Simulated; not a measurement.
# Os2Sc6, PBE with spin-orbit coupling: a self-consistent calculation at fixed positions

Program: an electronic-structure code (development build), plane waves with its own PAW datasets. The cell is a known structure type with other elements put in, at an estimated volume. It was generated, and needn't be a real material.

## Input

Lengths are in Å, energies in eV and positions fractional. Keys for the starting density, mixing and convergence are left out.

```yaml
crystal:
  lattice:
    - [5.28166185, 0.0, 0.0]
    - [0.0, 5.28166185, 0.0]
    - [0.0, 0.0, 5.28166185]
  atoms:
    - { symbol: Os, position: [0.0, 0.0, 0.0], spin: 2, spin_axis: [0.0, 0.0, 1.0] }
    - { symbol: Os, position: [0.5, 0.5, 0.5], spin: 2, spin_axis: [0.0, 0.0, 1.0] }
    - { symbol: Sc, position: [0.25, 0.0, 0.5] }
    - { symbol: Sc, position: [0.5, 0.75, 0.0] }
    - { symbol: Sc, position: [0.75, 0.0, 0.5] }
    - { symbol: Sc, position: [0.5, 0.25, 0.0] }
    - { symbol: Sc, position: [0.0, 0.5, 0.75] }
    - { symbol: Sc, position: [0.0, 0.5, 0.25] }
kpoints:
  mp_grid: { grid: [4, 4, 4], shift: [0.5, 0.5, 0.5] }
magnetization:
  noncollinear: true
  spin_orbit: true
scf:
  occupations: { method: fermi_dirac }
hamiltonian:
  pseudopotentials: { kind: paw_fr }
  xc: pbe
basis:
  ecutwfc: 420
```

## Result

- Free energy: -35642.9555 eV per cell, -4455.3694 eV per atom (its zero depends on the PAW datasets)
- Energy extrapolated to zero smearing: -35642.7150 eV per cell
- Valence electrons: 98
- k-points at the start of the run: 6
- Spin: spinor wavefunctions, with every site's spin moment under 0.01 μB

Electrons near each atom are the smooth valence density's integral over a sphere (radii in Å: Os 1.40, Sc 1.40). The spheres may overlap, only waves up to 11 Å⁻¹ are summed, and the values aren't ionic charges.

| Atom | Electrons |
|---|---|
| Os 1 | 14.79 |
| Os 2 | 14.79 |
| Sc 3 | 9.79 |
| Sc 4 | 9.79 |
| Sc 5 | 9.79 |
| Sc 6 | 9.79 |
| Sc 7 | 9.79 |
| Sc 8 | 9.79 |

Long-wave Fourier components of the smooth valence density, as its integral over the cell times exp(-iG·r), in electrons:

| h k l | d, Å | Re | Im |
|---|---|---|---|
| 0 1 1 | 3.735 | 7.12 | 0.00 |
| 0 1 -1 | 3.735 | 7.12 | 0.00 |
| 1 0 1 | 3.735 | 7.12 | 0.00 |
| 1 0 -1 | 3.735 | 7.12 | 0.00 |
| 1 1 0 | 3.735 | 7.12 | 0.00 |
| 1 -1 0 | 3.735 | 7.12 | 0.00 |
| 0 0 2 | 2.641 | 26.8 | 0.00 |
| 0 2 0 | 2.641 | 26.8 | 0.00 |
| 2 0 0 | 2.641 | 26.8 | 0.00 |
| 0 1 2 | 2.362 | 20.1 | 0.00 |
| 0 1 -2 | 2.362 | 20.1 | 0.00 |
| 0 2 1 | 2.362 | -20.1 | 0.00 |
| 0 2 -1 | 2.362 | -20.1 | 0.00 |
| 1 0 2 | 2.362 | -20.1 | 0.00 |

This state isn't known to be the ground state.
